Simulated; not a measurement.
# Br2F8K2, revPBE: a self-consistent calculation at fixed positions

Program: an electronic-structure code (development build), plane waves with its own PAW datasets. The cell is a known structure type with other elements put in, at an estimated volume. It was generated, and needn't be a real material.

## Input

Lengths are in Å, energies in eV and positions fractional. Keys for the starting density, mixing and convergence are left out.

```yaml
crystal:
  lattice:
    - [0.0, 6.24029, 0.0]
    - [6.24029, 0.0, 0.0]
    - [3.120145, 3.120145, -5.644362]
  atoms:
    - { symbol: Br, position: [0.5, 0.0, 0.0] }
    - { symbol: Br, position: [0.0, 0.5, 0.0] }
    - { symbol: F, position: [0.7652, 0.2652, 0.7676] }
    - { symbol: F, position: [0.2652, 0.4672, 0.7676] }
    - { symbol: F, position: [0.4672, 0.9672, 0.7676] }
    - { symbol: F, position: [0.9672, 0.7652, 0.7676] }
    - { symbol: F, position: [0.7348, 0.5328, 0.2324] }
    - { symbol: F, position: [0.2348, 0.7348, 0.2324] }
    - { symbol: F, position: [0.0328, 0.2348, 0.2324] }
    - { symbol: F, position: [0.5328, 0.0328, 0.2324] }
    - { symbol: K, position: [0.0, 0.0, 0.0] }
    - { symbol: K, position: [0.5, 0.5, 0.0] }
kpoints:
  mp_grid: { grid: [4, 4, 3], shift: [0.0, 0.0, 0.5] }
magnetization:
  spin_polarized: false
scf:
  occupations: { method: fermi_dirac }
  lower_state_search: "off"
hamiltonian:
  pseudopotentials: { kind: paw }
  xc: revpbe
basis:
  ecutwfc: 420
```

## Result

- Free energy: -15131.3747 eV per cell, -1260.9479 eV per atom (its zero depends on the PAW datasets)
- Energy extrapolated to zero smearing: -15131.3747 eV per cell
- Valence electrons: 88
- k-points at the start of the run: 17
- Spin: not polarised

Electrons near each atom are the smooth valence density's integral over a sphere (radii in Å: Br 1.40, F 0.96, K 1.40). The spheres may overlap, only waves up to 11 Å⁻¹ are summed, and the values aren't ionic charges.

| Atom | Electrons |
|---|---|
| Br 1 | 7.08 |
| Br 2 | 7.08 |
| F 3 | 6.70 |
| F 4 | 6.70 |
| F 5 | 6.70 |
| F 6 | 6.70 |
| F 7 | 6.70 |
| F 8 | 6.70 |
| F 9 | 6.70 |
| F 10 | 6.70 |
| K 11 | 7.89 |
| K 12 | 7.89 |

Long-wave Fourier components of the smooth valence density, as its integral over the cell times exp(-iG·r), in electrons:

| h k l | d, Å | Re | Im |
|---|---|---|---|
| 0 0 1 | 5.644 | 30.4 | 0.00 |
| 1 1 1 | 4.413 | -13.0 | 0.00 |
| 1 -1 0 | 4.413 | -13.0 | 0.00 |
| 1 1 0 | 3.476 | 3.13 | 0.00 |
| 1 1 2 | 3.476 | 3.13 | 0.00 |
| 1 -1 1 | 3.476 | 3.13 | 0.00 |
| 1 -1 -1 | 3.476 | 3.13 | 0.00 |
| 0 2 1 | 3.120 | 2.59 | 0.00 |
| 2 0 1 | 3.120 | 2.59 | 0.00 |
| 0 0 2 | 2.822 | -26.5 | 0.00 |
| 0 2 0 | 2.731 | 12.0 | 0.00 |
| 0 2 2 | 2.731 | 12.0 | 0.00 |
| 2 0 0 | 2.731 | 12.0 | 0.00 |
| 2 0 2 | 2.731 | 12.0 | 0.00 |

This state isn't known to be the ground state.
